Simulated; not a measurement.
# O6Cr2, PBEsol with spin-orbit coupling: a self-consistent calculation at fixed positions

Program: an electronic-structure code (development build), plane waves with its own PAW datasets. The cell is strained, with displaced atoms. It was generated, and needn't be a real material.

## Input

Lengths are in Å, energies in eV and positions fractional. Keys for the starting density, mixing and convergence are left out.

```yaml
crystal:
  lattice:
    - [2.34840893, 4.34745992, -0.00380456]
    - [2.4154691, -4.38499074, 0.0099725]
    - [-0.00739663, 0.00924643, -5.97506991]
  atoms:
    - { symbol: O, position: [0.13879132, 0.45539893, 0.74485701] }
    - { symbol: O, position: [0.45649366, 0.13756547, 0.24972177] }
    - { symbol: Cr, position: [0.90020093, 0.10016154, 0.75113272], spin: 3, spin_axis: [-0.00124, 0.00155, -1.0] }
    - { symbol: Cr, position: [0.10518106, 0.899112, 0.24987307], spin: 3, spin_axis: [-0.00124, 0.00155, -1.0] }
    - { symbol: O, position: [0.88377955, 0.88559389, 0.00120505] }
    - { symbol: O, position: [0.88016968, 0.88113265, 0.50349521] }
    - { symbol: O, position: [0.65766509, 0.20878454, 0.75006315] }
    - { symbol: O, position: [0.21033155, 0.65668433, 0.2510866] }
kpoints:
  mp_grid: { grid: [4, 4, 3], shift: [0.0, 0.0, 0.0] }
magnetization:
  noncollinear: true
  spin_orbit: true
scf:
  occupations: { method: fermi_dirac }
hamiltonian:
  pseudopotentials: { kind: paw_fr }
  xc: pbesol
basis:
  ecutwfc: 420
```

## Result

- Free energy: -10057.8527 eV per cell, -1257.2316 eV per atom (its zero depends on the PAW datasets)
- Energy extrapolated to zero smearing: -10057.8520 eV per cell
- Valence electrons: 64
- k-points at the start of the run: 48
- Spin: spinor wavefunctions, with every site's spin moment under 0.01 μB

Electrons near each atom are the smooth valence density's integral over a sphere (radii in Å: O 0.95, Cr 1.40). The spheres may overlap, only waves up to 11 Å⁻¹ are summed, and the values aren't ionic charges.

| Atom | Electrons |
|---|---|
| O 1 | 5.76 |
| O 2 | 5.82 |
| Cr 3 | 16.68 |
| Cr 4 | 16.75 |
| O 5 | 5.64 |
| O 6 | 5.63 |
| O 7 | 5.68 |
| O 8 | 5.68 |

Long-wave Fourier components of the smooth valence density, as its integral over the cell times exp(-iG·r), in electrons:

| h k l | d, Å | Re | Im |
|---|---|---|---|
| 0 0 1 | 5.975 | -0.11 | 0.10 |
| 1 -1 0 | 4.366 | 2.73 | 0.09 |
| 0 1 0 | 4.209 | 22.1 | 0.97 |
| 1 0 0 | 4.155 | 21.7 | 0.70 |
| 1 -1 1 | 3.530 | -24.7 | 0.40 |
| 1 -1 -1 | 3.520 | 24.9 | -0.56 |
| 0 1 -1 | 3.447 | -17.6 | 3.59 |
| 0 1 1 | 3.435 | 18.2 | -3.84 |
| 1 0 -1 | 3.412 | 18.1 | -3.96 |
| 1 0 1 | 3.410 | -18.1 | 4.17 |
| 0 0 2 | 2.987 | -26.9 | -0.39 |
| 1 -2 0 | 2.501 | 5.61 | -13.6 |
| 1 -1 2 | 2.469 | 13.4 | -0.06 |
| 2 -1 0 | 2.467 | 5.41 | 13.8 |

This state isn't known to be the ground state.
